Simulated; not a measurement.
# La2Si4Al2, a composed functional: a self-consistent calculation at fixed positions

Program: an electronic-structure code (development build), plane waves with its own PAW datasets. The cell is a crystal's, with a point defect. It was generated, and needn't be a real material.

## Input

Lengths are in Å, energies in eV and positions fractional. Keys for the starting density, mixing and convergence are left out.

```yaml
crystal:
  lattice:
    - [2.064503, 3.620214, -0.029597]
    - [-2.038601, 3.605259, -0.041008]
    - [0.031102, -0.11111, 11.495946]
  atoms:
    - { symbol: La, position: [0.001209, 0.002211, 0.190702] }
    - { symbol: La, position: [0.011053, 0.033531, 0.819833] }
    - { symbol: Si, position: [0.340067, 0.324641, 0.995187] }
    - { symbol: Al, position: [0.641188, 0.678436, 0.011736] }
    - { symbol: Si, position: [0.33325, 0.3059, 0.350814] }
    - { symbol: Si, position: [0.667574, 0.643844, 0.640171] }
    - { symbol: Al, position: [0.289311, 0.331582, 0.561807] }
    - { symbol: Si, position: [0.691606, 0.632865, 0.42042] }
kpoints:
  mp_grid: { grid: [3, 3, 1], shift: [0, 0, 0] }
magnetization:
  spin_polarized: false
scf:
  occupations: { method: fermi_dirac, width: 0.0453 }
hamiltonian:
  pseudopotentials: { kind: paw }
  xc:
    exchange: hjs_pbesol
    correlation: pbesol
    exx: { coeff: 0.319, omega: 0.221 }
basis:
  ecutwfc: 420
```

## Result

The hybrid ran on the mesh above. Its free energy and density were then corrected to a 5×5×2 mesh, by adding the change that a PBEsol run showed between the two meshes.

- Free energy: -15967.4240 eV per cell, -1995.9280 eV per atom (its zero depends on the PAW datasets)
- Valence electrons: 44
- k-points at the start of the run: 5
- Spin: not polarised

Electrons near each atom are the smooth valence density's integral over a sphere (radii in Å: La 1.40, Si 1.40, Al 1.40). The spheres may overlap, only waves up to 11 Å⁻¹ are summed, and the values aren't ionic charges.

| Atom | Electrons |
|---|---|
| La 1 | 8.24 |
| La 2 | 8.21 |
| Si 3 | 3.58 |
| Al 4 | 2.47 |
| Si 5 | 3.53 |
| Si 6 | 3.44 |
| Al 7 | 2.21 |
| Si 8 | 3.29 |

Long-wave Fourier components of the smooth valence density, as the integral over the cell of the density times exp(-iG·r), in electrons:

| h k l | d, Å | Re | Im |
|---|---|---|---|
| 0 0 1 | 11.494 | 4.17 | -1.22 |
| 0 0 2 | 5.747 | -4.70 | 1.48 |
| 0 0 3 | 3.831 | -4.77 | 0.54 |
| 1 1 0 | 3.612 | 5.81 | -2.10 |
| 1 0 0 | 3.579 | 6.37 | -0.45 |
| 0 1 0 | 3.557 | 5.86 | -1.67 |
| 1 1 -1 | 3.465 | 2.46 | 0.61 |
| 1 1 1 | 3.427 | 6.88 | 0.93 |
| 1 0 -1 | 3.422 | 4.76 | -1.41 |
| 1 0 1 | 3.413 | 3.15 | -1.24 |
| 0 1 -1 | 3.412 | 5.18 | -1.05 |
| 0 1 1 | 3.384 | 4.41 | -1.44 |
| 1 1 -2 | 3.085 | -6.48 | 1.17 |
| 1 0 -2 | 3.045 | -7.58 | -0.24 |

This state isn't known to be the ground state.
